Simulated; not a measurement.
# NiI2, r2SCAN: a self-consistent calculation at fixed positions

Program: an electronic-structure code (development build), plane waves with its own PAW datasets. The cell is a known structure type with other elements put in, at an estimated volume. It was generated, and needn't be a real material.

## Input

Lengths are in Å, energies in eV and positions fractional. Keys for the starting density, mixing and convergence are left out.

```yaml
crystal:
  lattice:
    - [2.046887, 3.54531, 0.0]
    - [-2.046887, 3.54531, 0.0]
    - [0.0, 0.0, 6.839845]
  atoms:
    - { symbol: Ni, position: [0.0, 0.0, 0.0] }
    - { symbol: I, position: [0.33333, 0.33334, 0.25] }
    - { symbol: I, position: [0.66667, 0.66666, 0.75] }
kpoints:
  mp_grid: { grid: [5, 5, 3], shift: [0.0, 0.0, 0.5] }
magnetization:
  spin_polarized: false
scf:
  occupations: { method: fermi_dirac }
  lower_state_search: "off"
hamiltonian:
  pseudopotentials: { kind: paw }
  xc: r2scan
basis:
  ecutwfc: 500
```

## Result

- Free energy: -20901.0705 eV per cell, -6967.0235 eV per atom (its zero depends on the PAW datasets)
- Energy extrapolated to zero smearing: -20900.9748 eV per cell
- Valence electrons: 52
- k-points at the start of the run: 12
- Spin: not polarised

Electrons near each atom are the smooth valence density's integral over a sphere (radii in Å: Ni 1.38, I 1.40). The spheres may overlap, only waves up to 11 Å⁻¹ are summed, and the values aren't ionic charges.

| Atom | Electrons |
|---|---|
| Ni 1 | 16.98 |
| I 2 | 15.00 |
| I 3 | 15.00 |

Long-wave Fourier components of the smooth valence density, as the integral over the cell of the density times exp(-iG·r), in electrons:

| h k l | d, Å | Re | Im |
|---|---|---|---|
| 0 0 1 | 6.840 | 16.8 | 0.00 |
| 1 1 0 | 3.545 | 3.04 | 0.00 |
| 0 1 0 | 3.545 | 3.04 | 0.00 |
| 1 0 0 | 3.545 | 3.04 | 0.00 |
| 0 0 2 | 3.420 | -8.03 | 0.00 |
| 1 1 1 | 3.148 | 32.0 | 0.00 |
| 1 1 -1 | 3.148 | -4.35 | 0.00 |
| 0 1 1 | 3.148 | -4.35 | 0.00 |
| 0 1 -1 | 3.148 | 32.0 | 0.00 |
| 1 0 1 | 3.148 | -4.35 | 0.00 |
| 1 0 -1 | 3.148 | 32.0 | 0.00 |
| 1 1 2 | 2.461 | 20.5 | 0.00 |
| 1 1 -2 | 2.461 | 20.5 | 0.00 |
| 0 1 2 | 2.461 | 20.5 | 0.00 |

This state isn't known to be the ground state. Spin polarisation was switched off, and a magnetic state may lie much lower.
